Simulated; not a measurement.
# Co2Tb2Si4, PBE: a self-consistent calculation at fixed positions

Program: an electronic-structure code (development build), plane waves with its own PAW datasets. The cell is disordered. It was generated, and needn't be a real material.

## Input

Lengths are in Å, energies in eV and positions fractional. Keys for the starting density, mixing and convergence are left out.

```yaml
crystal:
  lattice:
    - [5.034948, -0.075536, -0.147169]
    - [0.920331, 5.3263, -1.101631]
    - [0.013048, -1.384092, 5.418212]
  atoms:
    - { symbol: Co, position: [0.339483, 0.898091, 0.49634] }
    - { symbol: Co, position: [0.590249, 0.176077, 0.825341] }
    - { symbol: Tb, position: [0.221209, 0.655188, 0.973063] }
    - { symbol: Tb, position: [0.692742, 0.112044, 0.276095] }
    - { symbol: Si, position: [0.981166, 0.239992, 0.696393] }
    - { symbol: Si, position: [0.70039, 0.590882, 0.214088] }
    - { symbol: Si, position: [0.18691, 0.155261, 0.008004] }
    - { symbol: Si, position: [0.09195, 0.517482, 0.396239] }
kpoints:
  mp_grid: { grid: [4, 4, 4], shift: [0.0, 0.0, 0.0] }
magnetization:
  spin_polarized: false
scf:
  occupations: { method: fermi_dirac }
  lower_state_search: "off"
hamiltonian:
  pseudopotentials: { kind: paw }
  xc: pbe
basis:
  ecutwfc: 420
```

## Result

- Free energy: -32672.6678 eV per cell, -4084.0835 eV per atom (its zero depends on the PAW datasets)
- Energy extrapolated to zero smearing: -32671.8941 eV per cell
- Valence electrons: 88
- k-points at the start of the run: 36
- Spin: not polarised

Electrons near each atom are the smooth valence density's integral over a sphere (radii in Å: Co 1.39, Tb 1.40, Si 1.40). The spheres may overlap, only waves up to 11 Å⁻¹ are summed, and the values aren't ionic charges.

| Atom | Electrons |
|---|---|
| Co 1 | 16.90 |
| Co 2 | 16.94 |
| Tb 3 | 17.17 |
| Tb 4 | 17.11 |
| Si 5 | 3.83 |
| Si 6 | 3.64 |
| Si 7 | 3.93 |
| Si 8 | 3.60 |

Long-wave Fourier components of the smooth valence density, as its integral over the cell times exp(-iG·r), in electrons:

| h k l | d, Å | Re | Im |
|---|---|---|---|
| 0 0 1 | 5.037 | 4.80 | -1.37 |
| 1 0 0 | 4.968 | -18.6 | -6.41 |
| 0 1 0 | 4.907 | 18.9 | -4.67 |
| 0 1 -1 | 4.672 | -20.4 | 1.36 |
| 1 1 0 | 3.820 | 14.3 | 18.4 |
| 1 0 1 | 3.632 | 12.3 | -4.48 |
| 1 1 -1 | 3.604 | 9.26 | 25.0 |
| 1 0 -1 | 3.449 | -3.97 | 3.68 |
| 1 -1 0 | 3.235 | -44.4 | 0.36 |
| 1 -1 1 | 3.232 | 9.46 | 2.78 |
| 0 1 1 | 2.935 | -11.3 | -6.08 |
| 0 1 -2 | 2.785 | -13.5 | 23.4 |
| 0 2 -1 | 2.719 | -10.7 | -14.2 |
| 1 1 1 | 2.683 | 4.46 | 21.5 |

This state isn't known to be the ground state.
